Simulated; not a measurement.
# Ag4Ca2, r2SCANh: a self-consistent calculation at fixed positions

Program: an electronic-structure code (development build), plane waves with its own PAW datasets. The cell is a known structure type with other elements put in, at an estimated volume. It was generated, and needn't be a real material.

## Input

Lengths are in Å, energies in eV and positions fractional. Keys for the starting density, mixing and convergence are left out.

```yaml
crystal:
  lattice:
    - [0.0, 4.129193, 4.129193]
    - [4.129193, 0.0, 4.129193]
    - [4.129193, 4.129193, 0.0]
  atoms:
    - { symbol: Ag, position: [0.625, 0.625, 0.625] }
    - { symbol: Ag, position: [0.125, 0.625, 0.625] }
    - { symbol: Ag, position: [0.625, 0.625, 0.125] }
    - { symbol: Ag, position: [0.625, 0.125, 0.625] }
    - { symbol: Ca, position: [0.0, 0.0, 0.0] }
    - { symbol: Ca, position: [0.25, 0.25, 0.25] }
kpoints:
  mp_grid: { grid: [2, 2, 2], shift: [0, 0, 0] }
magnetization:
  spin_polarized: false
scf:
  occupations: { method: fermi_dirac }
hamiltonian:
  pseudopotentials: { kind: paw }
  xc: r2scanh
basis:
  ecutwfc: 500
```

## Result

The hybrid ran on the mesh above. Its free energy and density were then corrected to a 4×4×4 mesh, by adding the change that an r2SCAN run showed between the two meshes.

- Free energy: -34059.0275 eV per cell, -5676.5046 eV per atom (its zero depends on the PAW datasets)
- Valence electrons: 96
- k-points at the start of the run: 3
- Spin: not polarised

Electrons near each atom are the smooth valence density's integral over a sphere (radii in Å: Ag 1.40, Ca 1.40). The spheres may overlap, only waves up to 11 Å⁻¹ are summed, and the values aren't ionic charges.

| Atom | Electrons |
|---|---|
| Ag 1 | 18.06 |
| Ag 2 | 18.06 |
| Ag 3 | 18.06 |
| Ag 4 | 18.06 |
| Ca 5 | 8.32 |
| Ca 6 | 8.32 |

Long-wave Fourier components of the smooth valence density, as the integral over the cell of the density times exp(-iG·r), in electrons:

| h k l | d, Å | Re | Im |
|---|---|---|---|
| 0 0 1 | 4.768 | -15.2 | 15.2 |
| 0 1 0 | 4.768 | -15.2 | 15.2 |
| 1 0 0 | 4.768 | -15.2 | 15.2 |
| 1 1 1 | 4.768 | -15.2 | -15.2 |
| 0 1 -1 | 2.920 | 10.8 | 0.00 |
| 1 0 -1 | 2.920 | 10.8 | 0.00 |
| 1 1 2 | 2.920 | 10.8 | 0.00 |
| 1 -1 0 | 2.920 | 10.8 | 0.00 |
| 1 2 1 | 2.920 | 10.8 | 0.00 |
| 2 1 1 | 2.920 | 10.8 | 0.00 |
| 0 1 2 | 2.490 | 20.0 | 20.0 |
| 0 2 1 | 2.490 | 20.0 | 20.0 |
| 1 0 2 | 2.490 | 20.0 | 20.0 |
| 1 1 -1 | 2.490 | 20.0 | -20.0 |

This state isn't known to be the ground state.
